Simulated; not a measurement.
# Sr, PBE: a self-consistent calculation at fixed positions

Program: an electronic-structure code (development build), plane waves with its own PAW datasets. The system is an isolated atom, molecule or cluster in a periodic box.

## Input

Lengths are in Å, energies in eV and positions fractional. Keys for the starting density, mixing and convergence are left out.

```yaml
crystal:
  lattice:
    - [9.563447, 0.0, 0.0]
    - [0.0, 11.642456, 0.0]
    - [0.0, 0.0, 8.31702]
  atoms:
    - { symbol: Sr, position: [0.416561, 0.760934, 0.974342] }
kpoints:
  mp_grid: { grid: [1, 1, 1], shift: [0.0, 0.0, 0.0] }
magnetization:
  spin_polarized: false
scf:
  occupations: { method: fermi_dirac }
  lower_state_search: "off"
hamiltonian:
  pseudopotentials: { kind: paw }
  xc: pbe
basis:
  ecutwfc: 420
```

## Result

- Free energy: -3542.7373 eV per cell, -3542.7373 eV per atom (its zero depends on the PAW datasets)
- Energy extrapolated to zero smearing: -3542.7372 eV per cell
- Valence electrons: 10
- k-points at the start of the run: 1
- Spin: not polarised

Electrons near each atom are the smooth valence density's integral over a sphere (radii in Å: Sr 1.40). The spheres may overlap, only waves up to 11 Å⁻¹ are summed, and the values aren't ionic charges.

| Atom | Electrons |
|---|---|
| Sr 1 | 7.86 |

Long-wave Fourier components of the smooth valence density, as its integral over the cell times exp(-iG·r), in electrons:

| h k l | d, Å | Re | Im |
|---|---|---|---|
| 0 1 0 | 11.643 | 0.63 | 9.19 |
| 1 0 0 | 9.563 | -7.66 | -4.43 |
| 0 0 1 | 8.317 | 8.39 | 1.36 |
| 1 1 0 | 7.390 | 3.64 | -7.42 |
| 1 -1 0 | 7.390 | -4.62 | 6.85 |
| 0 1 1 | 6.768 | -0.74 | 7.93 |
| 0 1 -1 | 6.768 | 1.81 | 7.75 |
| 1 0 1 | 6.276 | -5.98 | -4.89 |
| 1 0 -1 | 6.276 | -7.22 | -2.74 |
| 0 2 0 | 5.821 | -7.47 | 1.03 |
| 1 1 1 | 5.524 | 4.22 | -5.95 |
| 1 1 -1 | 5.524 | 2.12 | -6.98 |
| 1 -1 1 | 5.524 | -4.99 | 5.31 |
| 1 -1 -1 | 5.524 | -3.05 | 6.62 |

This state isn't known to be the ground state.
